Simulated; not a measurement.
# Ca6As4, PBE: a self-consistent calculation at fixed positions

Program: an electronic-structure code (development build), plane waves with its own PAW datasets. The cell is a known structure type with other elements put in, then strained and with its atoms displaced. It was generated, and needn't be a real material.

## Input

Lengths are in Å, energies in eV and positions fractional. Keys for the starting density, mixing and convergence are left out.

```yaml
crystal:
  lattice:
    - [4.137375, -0.224406, 0.026684]
    - [-2.26303, 3.598594, -0.091938]
    - [0.114025, -0.387812, 18.091281]
  atoms:
    - { symbol: Ca, position: [0.38907, 0.714084, 0.170173] }
    - { symbol: Ca, position: [0.627069, 0.298039, 0.660697] }
    - { symbol: Ca, position: [0.359992, 0.652932, 0.323674] }
    - { symbol: Ca, position: [0.720418, 0.364902, 0.828997] }
    - { symbol: As, position: [0.453171, 0.718046, 0.608039] }
    - { symbol: As, position: [0.614604, 0.324198, 0.107652] }
    - { symbol: As, position: [0.437434, 0.714053, 0.875576] }
    - { symbol: As, position: [0.583414, 0.346728, 0.393708] }
    - { symbol: Ca, position: [0.930569, 0.909135, 0.993432] }
    - { symbol: Ca, position: [0.951821, 0.964749, 0.501048] }
kpoints:
  mp_grid: { grid: [5, 5, 1], shift: [0.0, 0.5, 0.0] }
magnetization:
  spin_polarized: false
scf:
  occupations: { method: fermi_dirac }
  lower_state_search: "off"
hamiltonian:
  pseudopotentials: { kind: paw }
  xc: pbe
basis:
  ecutwfc: 420
```

## Result

- Free energy: -30329.1430 eV per cell, -3032.9143 eV per atom (its zero depends on the PAW datasets)
- Energy extrapolated to zero smearing: -30329.1122 eV per cell
- Valence electrons: 120
- k-points at the start of the run: 13
- Spin: not polarised

Electrons near each atom are the smooth valence density's integral over a sphere (radii in Å: Ca 1.40, As 1.40). The spheres may overlap, only waves up to 11 Å⁻¹ are summed, and the values aren't ionic charges.

| Atom | Electrons |
|---|---|
| Ca 1 | 8.76 |
| Ca 2 | 8.88 |
| Ca 3 | 8.73 |
| Ca 4 | 8.86 |
| As 5 | 14.46 |
| As 6 | 14.27 |
| As 7 | 14.41 |
| As 8 | 14.28 |
| Ca 9 | 8.45 |
| Ca 10 | 8.54 |

Long-wave Fourier components of the smooth valence density, as its integral over the cell times exp(-iG·r), in electrons:

| h k l | d, Å | Re | Im |
|---|---|---|---|
| 0 0 1 | 18.077 | -1.33 | 1.32 |
| 0 0 2 | 9.039 | 8.60 | -0.07 |
| 0 0 3 | 6.026 | -3.99 | 0.83 |
| 0 0 4 | 4.519 | -45.3 | -5.06 |
| 1 -1 0 | 3.724 | -3.74 | 1.12 |
| 1 -1 1 | 3.671 | -13.8 | -3.85 |
| 1 -1 -1 | 3.625 | 4.79 | 1.13 |
| 0 0 5 | 3.615 | 3.67 | -5.96 |
| 1 -1 2 | 3.482 | 17.2 | -0.56 |
| 0 1 0 | 3.468 | -15.6 | 8.11 |
| 0 1 -1 | 3.434 | 7.56 | -1.18 |
| 1 -1 -2 | 3.406 | 18.4 | -8.01 |
| 1 0 0 | 3.383 | -41.1 | 11.5 |
| 0 1 1 | 3.380 | -7.26 | 5.56 |

This state isn't known to be the ground state.
